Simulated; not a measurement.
# Sr7F16, PBE: a self-consistent calculation at fixed positions

Program: an electronic-structure code (development build), plane waves with its own PAW datasets. The cell is a crystal's, with a point defect. It was generated, and needn't be a real material.

## Input

Lengths are in Å, energies in eV and positions fractional. Keys for the starting density, mixing and convergence are left out.

```yaml
crystal:
  lattice:
    - [0.0, 5.7599888, 5.7599888]
    - [5.7599888, 0.0, 5.7599888]
    - [5.7599888, 5.7599888, 0.0]
  atoms:
    - { symbol: Sr, position: [0.0, 0.0, 0.5] }
    - { symbol: Sr, position: [0.0, 0.5, 0.0] }
    - { symbol: Sr, position: [0.0, 0.5, 0.5] }
    - { symbol: Sr, position: [0.5, 0.0, 0.0] }
    - { symbol: Sr, position: [0.5, 0.0, 0.5] }
    - { symbol: Sr, position: [0.5, 0.5, 0.0] }
    - { symbol: Sr, position: [0.5, 0.5, 0.5] }
    - { symbol: F, position: [0.126785005, 0.126785005, 0.126785005], spin: 0.125 }
    - { symbol: F, position: [0.126785005, 0.126785005, 0.619644985], spin: 0.125 }
    - { symbol: F, position: [0.126785005, 0.619644985, 0.126785005], spin: 0.125 }
    - { symbol: F, position: [0.125, 0.625, 0.625] }
    - { symbol: F, position: [0.619644985, 0.126785005, 0.126785005], spin: 0.125 }
    - { symbol: F, position: [0.625, 0.125, 0.625] }
    - { symbol: F, position: [0.625, 0.625, 0.125] }
    - { symbol: F, position: [0.625, 0.625, 0.625] }
    - { symbol: F, position: [0.375, 0.375, 0.375] }
    - { symbol: F, position: [0.375, 0.375, 0.875] }
    - { symbol: F, position: [0.375, 0.875, 0.375] }
    - { symbol: F, position: [0.380355015, 0.873214995, 0.873214995], spin: 0.125 }
    - { symbol: F, position: [0.875, 0.375, 0.375] }
    - { symbol: F, position: [0.873214995, 0.380355015, 0.873214995], spin: 0.125 }
    - { symbol: F, position: [0.873214995, 0.873214995, 0.380355015], spin: 0.125 }
    - { symbol: F, position: [0.873214995, 0.873214995, 0.873214995], spin: 0.125 }
kpoints:
  mp_grid: { grid: [3, 3, 3], shift: [0.0, 0.0, 0.0] }
magnetization:
  spin_polarized: true
scf:
  occupations: { method: fermi_dirac, width: 0.0132 }
hamiltonian:
  pseudopotentials: { kind: paw }
  xc: pbe
basis:
  ecutwfc: 420
total_charge: -1
```

## Result

- Free energy: -37777.0188 eV per cell, -1642.4791 eV per atom (its zero depends on the PAW datasets)
- Energy extrapolated to zero smearing: -37777.0120 eV per cell
- Valence electrons: 183
- k-points at the start of the run: 4
- Spin: collinear
- Total spin moment of the cell: about 1.0 μB

Electrons near each atom are the smooth valence density's integral over a sphere (radii in Å: Sr 1.40, F 0.96). The spheres may overlap, only waves up to 11 Å⁻¹ are summed, and the values aren't ionic charges. The spin moments are the program's own, from other spheres that don't overlap.

| Atom | Electrons | Spin moment, μB |
|---|---|---|
| Sr 1 | 8.09 | 0.00 |
| Sr 2 | 8.09 | 0.00 |
| Sr 3 | 8.09 | 0.00 |
| Sr 4 | 8.09 | 0.00 |
| Sr 5 | 8.09 | 0.00 |
| Sr 6 | 8.09 | 0.00 |
| Sr 7 | 8.09 | 0.00 |
| F 8 | 6.67 | 0.12 |
| F 9 | 6.67 | 0.12 |
| F 10 | 6.67 | 0.12 |
| F 11 | 6.74 | 0.01 |
| F 12 | 6.67 | 0.12 |
| F 13 | 6.74 | 0.01 |
| F 14 | 6.74 | 0.01 |
| F 15 | 6.74 | 0.01 |
| F 16 | 6.74 | 0.01 |
| F 17 | 6.74 | 0.01 |
| F 18 | 6.74 | 0.01 |
| F 19 | 6.67 | 0.12 |
| F 20 | 6.74 | 0.01 |
| F 21 | 6.67 | 0.12 |
| F 22 | 6.67 | 0.12 |
| F 23 | 6.67 | 0.12 |

Long-wave Fourier components of the smooth valence density, as its integral over the cell times exp(-iG·r), in electrons:

| h k l | d, Å | Re | Im |
|---|---|---|---|
| 0 0 1 | 6.651 | -8.57 | 0.00 |
| 0 1 0 | 6.651 | -8.57 | 0.00 |
| 1 0 0 | 6.651 | -8.57 | 0.00 |
| 1 1 1 | 6.651 | -8.57 | 0.00 |
| 0 1 1 | 5.760 | -8.73 | 0.00 |
| 1 0 1 | 5.760 | -8.73 | 0.00 |
| 1 1 0 | 5.760 | -8.73 | 0.00 |
| 1 2 1 | 4.073 | -6.16 | 0.00 |
| 2 1 1 | 4.073 | -6.16 | 0.00 |
| 0 1 -1 | 4.073 | -6.16 | 0.00 |
| 1 0 -1 | 4.073 | -6.16 | 0.00 |
| 1 1 2 | 4.073 | -6.16 | 0.00 |
| 1 -1 0 | 4.073 | -6.16 | 0.00 |
| 0 1 2 | 3.473 | -5.56 | 0.00 |

This state isn't known to be the ground state.
